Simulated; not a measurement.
# Cu4Ni4Sb8, PBE +U: a self-consistent calculation at fixed positions

Program: an electronic-structure code (development build), plane waves with its own PAW datasets. The cell is a slab in vacuum. It was generated, and needn't be a real material.

## Input

Lengths are in Å, energies in eV and positions fractional. Keys for the starting density, mixing and convergence are left out.

```yaml
crystal:
  lattice:
    - [4.111736, 0.0, 0.0]
    - [-0.079083, -5.163855, 0.0]
    - [0.0, 0.0, 30.1210572]
  atoms:
    - { symbol: Cu, position: [0.945249, 0.991337, 0.28393127], spin: 1.0 }
    - { symbol: Cu, position: [0.385284, 0.025656, 0.39916268], spin: 1.0 }
    - { symbol: Cu, position: [0.878148, 0.053059, 0.52162189], spin: 1.0 }
    - { symbol: Cu, position: [0.304568, 0.124591, 0.64021277], spin: 1.0 }
    - { symbol: Ni, position: [0.902424, 0.550896, 0.28219461], spin: 2.0 }
    - { symbol: Ni, position: [0.305022, 0.533892, 0.40138679], spin: 2.0 }
    - { symbol: Ni, position: [0.900293, 0.474713, 0.52531601], spin: 2.0 }
    - { symbol: Ni, position: [0.337848, 0.576706, 0.64316501], spin: 2.0 }
    - { symbol: Sb, position: [0.882353, 0.272434, 0.35089612] }
    - { symbol: Sb, position: [0.311989, 0.294049, 0.48751371] }
    - { symbol: Sb, position: [0.85393, 0.316368, 0.6054758] }
    - { symbol: Sb, position: [0.355436, 0.292954, 0.71780539] }
    - { symbol: Sb, position: [0.459509, 0.765857, 0.32576998] }
    - { symbol: Sb, position: [0.824798, 0.737308, 0.4409502] }
    - { symbol: Sb, position: [0.372736, 0.779031, 0.56315574] }
    - { symbol: Sb, position: [0.833051, 0.808663, 0.65780169] }
kpoints:
  mp_grid: { grid: [5, 4, 1], shift: [0.5, 0.0, 0.0] }
magnetization:
  spin_polarized: true
scf:
  occupations: { method: fermi_dirac }
  lower_state_search: "off"
hamiltonian:
  pseudopotentials: { kind: paw }
  xc: pbe
  hubbard:
    projectors: all-electron-ortho-atomic
    sites:
      - { species: Cu, l: d, u_eff: 5.39 }
      - { species: Ni, l: d, u_eff: 1.16 }
efield:
  axis: 3
  dipole_correction: true
  amplitude: -0.004
basis:
  ecutwfc: 420
```

## Result

- Free energy: -101726.8177 eV per cell, -6357.9261 eV per atom (its zero depends on the PAW datasets)
- Energy extrapolated to zero smearing: -101726.6783 eV per cell
- Valence electrons: 268
- k-points at the start of the run: 11
- Spin: collinear, with every site's spin moment under 0.01 μB

Electrons near each atom are the smooth valence density's integral over a sphere (radii in Å: Cu 1.40, Ni 1.38, Sb 1.40). The spheres may overlap, only waves up to 11 Å⁻¹ are summed, and the values aren't ionic charges.

| Atom | Electrons |
|---|---|
| Cu 1 | 18.57 |
| Cu 2 | 18.59 |
| Cu 3 | 18.85 |
| Cu 4 | 19.03 |
| Ni 5 | 17.52 |
| Ni 6 | 17.68 |
| Ni 7 | 18.02 |
| Ni 8 | 18.04 |
| Sb 9 | 13.12 |
| Sb 10 | 13.20 |
| Sb 11 | 13.25 |
| Sb 12 | 12.95 |
| Sb 13 | 13.16 |
| Sb 14 | 13.08 |
| Sb 15 | 13.04 |
| Sb 16 | 13.21 |

Long-wave Fourier components of the smooth valence density, as the integral over the cell of the density times exp(-iG·r), in electrons:

| h k l | d, Å | Re | Im |
|---|---|---|---|
| 0 0 1 | 30.121 | -178 | -13.5 |
| 0 0 2 | 15.060 | 12.2 | -2.55 |
| 0 0 3 | 10.040 | 61.3 | 24.8 |
| 0 0 4 | 7.530 | -21.0 | -13.4 |
| 0 0 5 | 6.024 | -24.8 | -18.9 |
| 0 1 0 | 5.164 | -5.49 | -5.18 |
| 0 1 1 | 5.090 | 24.0 | -0.30 |
| 0 1 -1 | 5.090 | -15.2 | 10.8 |
| 0 0 6 | 5.020 | 17.8 | 17.8 |
| 0 1 2 | 4.885 | -13.8 | -3.11 |
| 0 1 -2 | 4.885 | 8.24 | -10.2 |
| 0 1 3 | 4.592 | -5.55 | 11.3 |
| 0 1 -3 | 4.592 | 10.0 | 6.80 |
| 0 0 7 | 4.303 | -5.66 | 32.0 |

This state isn't known to be the ground state.
